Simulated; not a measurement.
# NdSi2Os2, PBE: a self-consistent calculation at fixed positions

Program: an electronic-structure code (development build), plane waves with its own PAW datasets. The cell is a known structure type with other elements put in, then strained and with its atoms displaced. It was generated, and needn't be a real material.

## Input

Lengths are in Å, energies in eV and positions fractional. Keys for the starting density, mixing and convergence are left out.

```yaml
crystal:
  lattice:
    - [0.16928, 4.210478, 0.125324]
    - [4.259793, 0.16928, 0.028344]
    - [2.180869, 2.04102, -5.083867]
  atoms:
    - { symbol: Nd, position: [0.002891, 0.956456, 0.023322] }
    - { symbol: Si, position: [0.419665, 0.306801, 0.262854] }
    - { symbol: Si, position: [0.611753, 0.642826, 0.726869] }
    - { symbol: Os, position: [0.773771, 0.246743, 0.476582] }
    - { symbol: Os, position: [0.23645, 0.734038, 0.525119] }
kpoints:
  mp_grid: { grid: [5, 5, 4], shift: [0.0, 0.5, 0.0] }
magnetization:
  spin_polarized: false
scf:
  occupations: { method: fermi_dirac }
  lower_state_search: "off"
hamiltonian:
  pseudopotentials: { kind: paw }
  xc: pbe
basis:
  ecutwfc: 420
```

## Result

- Free energy: -31372.2879 eV per cell, -6274.4576 eV per atom (its zero depends on the PAW datasets)
- Energy extrapolated to zero smearing: -31372.0014 eV per cell
- Valence electrons: 54
- k-points at the start of the run: 51
- Spin: not polarised

Electrons near each atom are the smooth valence density's integral over a sphere (radii in Å: Nd 1.40, Si 1.40, Os 1.40). The spheres may overlap, only waves up to 11 Å⁻¹ are summed, and the values aren't ionic charges.

| Atom | Electrons |
|---|---|
| Nd 1 | 11.50 |
| Si 2 | 3.98 |
| Si 3 | 3.97 |
| Os 4 | 15.04 |
| Os 5 | 15.06 |

Long-wave Fourier components of the smooth valence density, as its integral over the cell times exp(-iG·r), in electrons:

| h k l | d, Å | Re | Im |
|---|---|---|---|
| 0 0 1 | 5.154 | -16.2 | -1.42 |
| 1 0 0 | 3.967 | 8.23 | 0.07 |
| 0 1 0 | 3.942 | 5.58 | 2.00 |
| 0 1 1 | 3.915 | 2.93 | 0.36 |
| 1 0 1 | 3.810 | 7.50 | -1.30 |
| 1 1 1 | 3.111 | -9.75 | 0.55 |
| 1 -1 0 | 2.874 | -9.74 | -0.64 |
| 1 0 -1 | 2.737 | 2.38 | 0.72 |
| 1 1 0 | 2.724 | 21.5 | 1.88 |
| 0 1 -1 | 2.684 | 9.55 | 2.65 |
| 0 1 2 | 2.659 | 10.6 | 0.32 |
| 1 1 2 | 2.607 | 20.3 | 0.05 |
| 1 0 2 | 2.586 | 3.29 | -1.54 |
| 0 0 2 | 2.577 | 18.1 | -1.74 |

This state isn't known to be the ground state.
